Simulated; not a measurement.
# MoSiGa, r2SCAN: a self-consistent calculation at fixed positions

Program: an electronic-structure code (development build), plane waves with its own PAW datasets. The cell is a known structure type with other elements put in, at an estimated volume. It was generated, and needn't be a real material.

## Input

Lengths are in Å, energies in eV and positions fractional. Keys for the starting density, mixing and convergence are left out.

```yaml
crystal:
  lattice:
    - [3.97169, 0.0, 0.0]
    - [-1.985845, 3.439587, 0.0]
    - [0.0, 0.0, 3.76056]
  atoms:
    - { symbol: Mo, position: [0.0, 0.0, 0.0] }
    - { symbol: Si, position: [0.3333, 0.6667, 0.5] }
    - { symbol: Ga, position: [0.6667, 0.3333, 0.5] }
kpoints:
  mp_grid: { grid: [5, 5, 5], shift: [0.0, 0.0, 0.0] }
magnetization:
  spin_polarized: false
scf:
  occupations: { method: fermi_dirac }
  lower_state_search: "off"
hamiltonian:
  pseudopotentials: { kind: paw }
  xc: r2scan
basis:
  ecutwfc: 500
```

## Result

- Free energy: -9394.4729 eV per cell, -3131.4910 eV per atom (its zero depends on the PAW datasets)
- Energy extrapolated to zero smearing: -9394.4108 eV per cell
- Valence electrons: 31
- k-points at the start of the run: 27
- Spin: not polarised

Electrons near each atom are the smooth valence density's integral over a sphere (radii in Å: Mo 1.40, Si 1.40, Ga 1.40). The spheres may overlap, only waves up to 11 Å⁻¹ are summed, and the values aren't ionic charges.

| Atom | Electrons |
|---|---|
| Mo 1 | 12.32 |
| Si 2 | 3.61 |
| Ga 3 | 12.53 |

Long-wave Fourier components of the smooth valence density, as its integral over the cell times exp(-iG·r), in electrons:

| h k l | d, Å | Re | Im |
|---|---|---|---|
| 0 0 1 | 3.761 | -2.51 | 0.00 |
| 0 1 0 | 3.440 | 3.11 | -7.15 |
| 1 0 0 | 3.440 | 3.11 | 7.15 |
| 1 -1 0 | 3.440 | 3.10 | -7.15 |
| 0 1 1 | 2.538 | 10.7 | 6.65 |
| 0 1 -1 | 2.538 | 10.7 | 6.65 |
| 1 0 1 | 2.538 | 10.7 | -6.65 |
| 1 0 -1 | 2.538 | 10.7 | -6.65 |
| 1 -1 1 | 2.538 | 10.7 | 6.65 |
| 1 -1 -1 | 2.538 | 10.7 | 6.65 |
| 1 1 0 | 1.986 | 11.1 | 0.00 |
| 1 -2 0 | 1.986 | 11.1 | 0.00 |
| 2 -1 0 | 1.986 | 11.1 | 0.00 |
| 0 0 2 | 1.880 | 10.5 | 0.00 |

This state isn't known to be the ground state.
